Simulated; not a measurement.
# Ni3S2Pb2, PBE: a self-consistent calculation at fixed positions

Program: an electronic-structure code (development build), plane waves with its own PAW datasets. The cell is a known structure type with other elements put in, at an estimated volume. It was generated, and needn't be a real material.

## Input

Lengths are in Å, energies in eV and positions fractional. Keys for the starting density, mixing and convergence are left out.

```yaml
crystal:
  lattice:
    - [2.766712, 4.792082, 0.0]
    - [-2.766712, 4.792082, 0.0]
    - [0.0, -3.194721, 4.691397]
  atoms:
    - { symbol: Ni, position: [0.0, 0.0, 0.5] }
    - { symbol: Ni, position: [0.5, 0.0, 0.5] }
    - { symbol: Ni, position: [0.0, 0.5, 0.5] }
    - { symbol: S, position: [0.2809, 0.2809, 0.8427] }
    - { symbol: S, position: [0.7191, 0.7191, 0.1573] }
    - { symbol: Pb, position: [0.5, 0.5, 0.5] }
    - { symbol: Pb, position: [0.0, 0.0, 0.0] }
kpoints:
  mp_grid: { grid: [4, 4, 4], shift: [0.0, 0.0, 0.0] }
magnetization:
  spin_polarized: false
scf:
  occupations: { method: fermi_dirac, width: 0.0343 }
  lower_state_search: "off"
hamiltonian:
  pseudopotentials: { kind: paw }
  xc: pbe
basis:
  ecutwfc: 420
```

## Result

- Free energy: -43138.1576 eV per cell, -6162.5939 eV per atom (its zero depends on the PAW datasets)
- Energy extrapolated to zero smearing: -43138.1498 eV per cell
- Valence electrons: 94
- k-points at the start of the run: 13
- Spin: not polarised

Electrons near each atom are the smooth valence density's integral over a sphere (radii in Å: Ni 1.38, S 1.32, Pb 1.40). The spheres may overlap, only waves up to 11 Å⁻¹ are summed, and the values aren't ionic charges.

| Atom | Electrons |
|---|---|
| Ni 1 | 17.77 |
| Ni 2 | 17.77 |
| Ni 3 | 17.77 |
| S 4 | 5.40 |
| S 5 | 5.40 |
| Pb 6 | 12.03 |
| Pb 7 | 11.94 |

Long-wave Fourier components of the smooth valence density, as its integral over the cell times exp(-iG·r), in electrons:

| h k l | d, Å | Re | Im |
|---|---|---|---|
| 0 0 1 | 4.691 | -43.0 | 0.00 |
| 1 0 0 | 4.536 | 14.2 | 0.00 |
| 1 1 -1 | 4.536 | 14.2 | 0.00 |
| 0 1 0 | 4.536 | 14.2 | 0.00 |
| 1 0 -1 | 3.961 | -3.20 | 0.00 |
| 0 1 -1 | 3.961 | -3.20 | 0.00 |
| 1 1 0 | 3.961 | -3.20 | 0.00 |
| 1 0 1 | 2.836 | 4.12 | 0.00 |
| 1 1 -2 | 2.836 | 4.12 | 0.00 |
| 0 1 1 | 2.836 | 4.12 | 0.00 |
| 2 1 -1 | 2.767 | 4.97 | 0.00 |
| 1 -1 0 | 2.767 | 4.97 | 0.00 |
| 1 2 -1 | 2.767 | 4.97 | 0.00 |
| 1 0 -2 | 2.427 | 9.21 | 0.00 |

This state isn't known to be the ground state.
